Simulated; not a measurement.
# InSbTe3, PBE: a self-consistent calculation at fixed positions

Program: an electronic-structure code (development build), plane waves with its own PAW datasets. The cell is a known structure type with other elements put in, then strained and with its atoms displaced. It was generated, and needn't be a real material.

## Input

Lengths are in Å, energies in eV and positions fractional. Keys for the starting density, mixing and convergence are left out.

```yaml
crystal:
  lattice:
    - [3.696376, 5.942853, -0.187357]
    - [-3.713422, 5.952695, -0.352349]
    - [0.166374, -0.31421, 7.486702]
  atoms:
    - { symbol: In, position: [0.336417, 0.330548, 0.502449] }
    - { symbol: Sb, position: [0.997356, 0.000327, 0.340219] }
    - { symbol: Te, position: [0.004918, 0.662467, 0.237812] }
    - { symbol: Te, position: [0.347037, 0.994012, 0.228613] }
    - { symbol: Te, position: [0.660087, 0.341189, 0.2328] }
kpoints:
  mp_grid: { grid: [3, 3, 3], shift: [0.5, 0.5, 0.0] }
magnetization:
  spin_polarized: false
scf:
  occupations: { method: fermi_dirac }
  lower_state_search: "off"
hamiltonian:
  pseudopotentials: { kind: paw }
  xc: pbe
basis:
  ecutwfc: 420
```

## Result

- Free energy: -33020.0594 eV per cell, -6604.0119 eV per atom (its zero depends on the PAW datasets)
- Energy extrapolated to zero smearing: -33019.9612 eV per cell
- Valence electrons: 76
- k-points at the start of the run: 14
- Spin: not polarised

Electrons near each atom are the smooth valence density's integral over a sphere (radii in Å: In 1.40, Sb 1.40, Te 1.40). The spheres may overlap, only waves up to 11 Å⁻¹ are summed, and the values aren't ionic charges.

| Atom | Electrons |
|---|---|
| In 1 | 11.30 |
| Sb 2 | 13.33 |
| Te 3 | 14.21 |
| Te 4 | 14.10 |
| Te 5 | 14.04 |

Long-wave Fourier components of the smooth valence density, as its integral over the cell times exp(-iG·r), in electrons:

| h k l | d, Å | Re | Im |
|---|---|---|---|
| 0 0 1 | 7.459 | -14.2 | -54.3 |
| 1 0 0 | 6.282 | 5.58 | -9.41 |
| 0 1 0 | 6.281 | 6.54 | -9.06 |
| 1 1 0 | 5.931 | 6.68 | 9.91 |
| 0 1 -1 | 5.016 | -1.70 | 18.0 |
| 1 1 -1 | 4.853 | -1.57 | 0.06 |
| 1 0 -1 | 4.825 | -2.02 | 17.0 |
| 1 0 1 | 4.785 | -1.49 | -0.38 |
| 0 1 1 | 4.618 | -0.09 | -0.57 |
| 1 1 1 | 4.457 | -0.94 | -18.3 |
| 0 0 2 | 3.730 | -27.9 | 2.24 |
| 1 -1 0 | 3.702 | 1.87 | -28.2 |
| 2 1 0 | 3.488 | 3.90 | 28.3 |
| 1 2 0 | 3.488 | 2.13 | -27.0 |

This state isn't known to be the ground state.
